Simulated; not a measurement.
# Ba4Ca2Mo2O12, PBE: a self-consistent calculation at fixed positions

Program: an electronic-structure code (development build), plane waves with its own PAW datasets. The cell is a slab in vacuum. It was generated, and needn't be a real material.

## Input

Lengths are in Å, energies in eV and positions fractional. Keys for the starting density, mixing and convergence are left out.

```yaml
crystal:
  lattice:
    - [8.41953, 0.0, 0.0]
    - [-0.020211, -5.927523, 0.0]
    - [0.0, 0.0, 17.922382]
  atoms:
    - { symbol: Ba, position: [0.362471, 0.616528, 0.038724] }
    - { symbol: Ba, position: [0.850135, 0.091607, 0.202512] }
    - { symbol: Ba, position: [0.877479, 0.66028, 0.03503] }
    - { symbol: Ba, position: [0.355183, 0.104641, 0.204932] }
    - { symbol: Ca, position: [0.118114, 0.120168, 0.044749] }
    - { symbol: Ca, position: [0.612875, 0.577043, 0.200259] }
    - { symbol: Mo, position: [0.611063, 0.106994, 0.033693] }
    - { symbol: Mo, position: [0.121218, 0.600042, 0.201993] }
    - { symbol: O, position: [0.61114, 0.887665, 0.115184] }
    - { symbol: O, position: [0.121084, 0.358213, 0.283439] }
    - { symbol: O, position: [0.37837, 0.096226, 0.03435] }
    - { symbol: O, position: [0.851768, 0.59905, 0.211822] }
    - { symbol: O, position: [0.101536, 0.84023, 0.135472] }
    - { symbol: O, position: [0.592672, 0.332683, 0.303747] }
    - { symbol: O, position: [0.846428, 0.108285, 0.042727] }
    - { symbol: O, position: [0.334845, 0.617931, 0.199337] }
    - { symbol: O, position: [0.102424, 0.355572, 0.136] }
    - { symbol: O, position: [0.617221, 0.885346, 0.302377] }
    - { symbol: O, position: [0.615649, 0.340297, 0.116177] }
    - { symbol: O, position: [0.10867, 0.839868, 0.281598] }
kpoints:
  mp_grid: { grid: [2, 3, 1], shift: [0.0, 0.0, 0.0] }
magnetization:
  spin_polarized: false
scf:
  occupations: { method: fermi_dirac }
  lower_state_search: "off"
hamiltonian:
  pseudopotentials: { kind: paw }
  xc: pbe
basis:
  ecutwfc: 420
```

## Result

- Free energy: -44155.7209 eV per cell, -2207.7860 eV per atom (its zero depends on the PAW datasets)
- Energy extrapolated to zero smearing: -44155.3324 eV per cell
- Valence electrons: 160
- k-points at the start of the run: 4
- Spin: not polarised

Electrons near each atom are the smooth valence density's integral over a sphere (radii in Å: Ba 1.40, Ca 1.40, Mo 1.40, O 0.95). The spheres may overlap, only waves up to 11 Å⁻¹ are summed, and the values aren't ionic charges.

| Atom | Electrons |
|---|---|
| Ba 1 | 7.34 |
| Ba 2 | 7.34 |
| Ba 3 | 7.35 |
| Ba 4 | 7.34 |
| Ca 5 | 8.77 |
| Ca 6 | 8.98 |
| Mo 7 | 12.95 |
| Mo 8 | 13.62 |
| O 9 | 5.61 |
| O 10 | 5.44 |
| O 11 | 5.66 |
| O 12 | 5.57 |
| O 13 | 5.74 |
| O 14 | 5.27 |
| O 15 | 5.65 |
| O 16 | 5.74 |
| O 17 | 5.74 |
| O 18 | 5.24 |
| O 19 | 5.63 |
| O 20 | 5.45 |

Long-wave Fourier components of the smooth valence density, as its integral over the cell times exp(-iG·r), in electrons:

| h k l | d, Å | Re | Im |
|---|---|---|---|
| 0 0 1 | 17.922 | 78.8 | -105 |
| 0 0 2 | 8.961 | -17.4 | -62.8 |
| 1 0 0 | 8.419 | -0.73 | -0.46 |
| 1 0 1 | 7.620 | -5.69 | -1.83 |
| 1 0 -1 | 7.620 | 1.37 | 5.15 |
| 1 0 2 | 6.136 | -11.0 | 4.35 |
| 1 0 -2 | 6.136 | -6.63 | 10.8 |
| 0 0 3 | 5.974 | -0.85 | -1.72 |
| 0 1 0 | 5.928 | 3.10 | -0.97 |
| 0 1 1 | 5.628 | 16.5 | 2.25 |
| 0 1 -1 | 5.628 | 5.38 | -14.3 |
| 0 1 2 | 4.944 | 24.8 | -14.6 |
| 0 1 -2 | 4.944 | 23.1 | -15.8 |
| 1 0 3 | 4.872 | -3.42 | 13.9 |

This state isn't known to be the ground state.
